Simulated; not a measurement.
# Os2O6La2, LDA +U: a self-consistent calculation at fixed positions

Program: an electronic-structure code (development build), plane waves with its own PAW datasets. The cell is a known structure type with other elements put in, at an estimated volume. It was generated, and needn't be a real material.

## Input

Lengths are in Å, energies in eV and positions fractional. Keys for the starting density, mixing and convergence are left out.

```yaml
crystal:
  lattice:
    - [2.710707, 1.56503, 4.379462]
    - [-2.710707, 1.56503, 4.379462]
    - [0.0, -3.13005, 4.379462]
  atoms:
    - { symbol: Os, position: [0.0, 0.0, 0.0] }
    - { symbol: Os, position: [0.5, 0.5, 0.5] }
    - { symbol: O, position: [0.8048, 0.6952, 0.25] }
    - { symbol: O, position: [0.25, 0.8048, 0.6952] }
    - { symbol: O, position: [0.6952, 0.25, 0.8048] }
    - { symbol: O, position: [0.1952, 0.3048, 0.75] }
    - { symbol: O, position: [0.75, 0.1952, 0.3048] }
    - { symbol: O, position: [0.3048, 0.75, 0.1952] }
    - { symbol: La, position: [0.25, 0.25, 0.25] }
    - { symbol: La, position: [0.75, 0.75, 0.75] }
kpoints:
  mp_grid: { grid: [4, 4, 4], shift: [0.5, 0.5, 0.5] }
magnetization:
  spin_polarized: false
scf:
  occupations: { method: fermi_dirac }
hamiltonian:
  pseudopotentials: { kind: paw }
  xc: lda
  hubbard:
    projectors: all-electron-ortho-atomic
    sites: [{ species: Os, l: d, u_eff: 1.37 }]
    double_counting: amf
basis:
  ecutwfc: 420
```

## Result

- Free energy: -37725.7302 eV per cell, -3772.5730 eV per atom (its zero depends on the PAW datasets)
- Energy extrapolated to zero smearing: -37725.6361 eV per cell
- Valence electrons: 90
- k-points at the start of the run: 10
- Spin: not polarised

Electrons near each atom are the smooth valence density's integral over a sphere (radii in Å: Os 1.40, O 0.95, La 1.40). The spheres may overlap, only waves up to 11 Å⁻¹ are summed, and the values aren't ionic charges.

| Atom | Electrons |
|---|---|
| Os 1 | 16.17 |
| Os 2 | 16.17 |
| O 3 | 5.86 |
| O 4 | 5.86 |
| O 5 | 5.86 |
| O 6 | 5.86 |
| O 7 | 5.86 |
| O 8 | 5.86 |
| La 9 | 8.33 |
| La 10 | 8.33 |

Eigenvalues of the Hubbard occupation matrices (for one spin):

- Os 1 5d: 0.36 0.36 0.81 0.84 0.84
- Os 2 5d: 0.36 0.36 0.81 0.84 0.84

Long-wave Fourier components of the smooth valence density, as its integral over the cell times exp(-iG·r), in electrons:

| h k l | d, Å | Re | Im |
|---|---|---|---|
| 0 1 1 | 3.820 | 19.5 | 0.00 |
| 1 0 1 | 3.820 | 19.5 | 0.00 |
| 1 1 0 | 3.820 | 19.5 | 0.00 |
| 1 -1 0 | 2.711 | 13.7 | 0.00 |
| 0 1 -1 | 2.711 | 13.7 | 0.00 |
| 1 0 -1 | 2.711 | 13.7 | 0.00 |
| 1 1 2 | 2.691 | 15.4 | 0.00 |
| 1 2 1 | 2.691 | 15.4 | 0.00 |
| 2 1 1 | 2.691 | 15.4 | 0.00 |
| 0 1 2 | 2.305 | 9.48 | 0.00 |
| 0 2 1 | 2.305 | -9.48 | 0.00 |
| 1 0 2 | 2.305 | -9.48 | 0.00 |
| 2 0 1 | 2.305 | 9.48 | 0.00 |
| 1 2 0 | 2.305 | 9.48 | 0.00 |

This state isn't known to be the ground state.
